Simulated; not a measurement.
# K2Os2, PBE: a self-consistent calculation at fixed positions

Program: an electronic-structure code (development build), plane waves with its own PAW datasets. The cell is a known structure type with other elements put in, at an estimated volume. It was generated, and needn't be a real material.

## Input

Lengths are in Å, energies in eV and positions fractional. Keys for the starting density, mixing and convergence are left out.

```yaml
crystal:
  lattice:
    - [2.93660318, 2.93660318, 5.87320637]
    - [-2.93660318, 2.93660318, 0.0]
    - [2.93660318, 2.93660318, 0.0]
  atoms:
    - { symbol: K, position: [0.0, 0.0, 0.0] }
    - { symbol: K, position: [0.5, 0.5, 0.0] }
    - { symbol: Os, position: [0.0, 0.5, 0.5], spin: 2, spin_axis: [1.0, 0.0, 0.0] }
    - { symbol: Os, position: [0.5, 0.0, 0.5], spin: 2, spin_axis: [-0.5, 0.86602, 0.0] }
kpoints:
  mp_grid: { grid: [3, 4, 5], shift: [0.0, 0.5, 0.5] }
magnetization:
  noncollinear: true
  spin_orbit: false
scf:
  occupations: { method: gaussian, width: 0.028 }
hamiltonian:
  pseudopotentials: { kind: paw }
  xc: pbe
basis:
  ecutwfc: 420
```

## Result

- Free energy: -25831.3762 eV per cell, -6457.8441 eV per atom (its zero depends on the PAW datasets)
- Energy extrapolated to zero smearing: -25831.3739 eV per cell
- Valence electrons: 50
- k-points at the start of the run: 16
- Spin: spinor wavefunctions
- Total spin moment of the cell: about (3.0, 5.2, 0.0) μB

Electrons near each atom are the smooth valence density's integral over a sphere (radii in Å: K 1.40, Os 1.40). The spheres may overlap, only waves up to 11 Å⁻¹ are summed, and the values aren't ionic charges. The spin moments are the program's own, under a smooth weight round each atom that overlaps its neighbours', so an atom can show some of a neighbour's spin and they needn't add up to the total.

| Atom | Electrons | Spin moment (x, y, z), μB |
|---|---|---|
| K 1 | 8.10 | 0.05, 0.08, 0.00 |
| K 2 | 8.10 | 0.05, 0.08, 0.00 |
| Os 3 | 14.40 | 1.04, 1.80, 0.00 |
| Os 4 | 14.40 | 1.04, 1.80, 0.00 |

Long-wave Fourier components of the smooth valence density, as its integral over the cell times exp(-iG·r), in electrons:

| h k l | d, Å | Re | Im |
|---|---|---|---|
| 0 0 1 | 3.391 | -9.13 | 0.00 |
| 1 1 0 | 3.391 | -9.14 | 0.00 |
| 1 -1 0 | 3.391 | -9.14 | 0.00 |
| 2 0 1 | 3.391 | -9.13 | 0.00 |
| 2 0 0 | 2.937 | 27.5 | 0.00 |
| 1 1 1 | 2.937 | 27.5 | 0.00 |
| 1 -1 1 | 2.937 | 27.5 | 0.00 |
| 3 1 1 | 2.076 | 17.4 | 0.00 |
| 3 -1 1 | 2.076 | 17.4 | 0.00 |
| 1 1 -1 | 2.076 | 17.4 | 0.00 |
| 1 -1 -1 | 2.076 | 17.4 | 0.00 |
| 0 2 0 | 2.076 | 17.5 | 0.00 |
| 2 0 2 | 2.076 | 17.4 | 0.00 |
| 2 0 -1 | 1.771 | -3.53 | 0.00 |

This state isn't known to be the ground state.
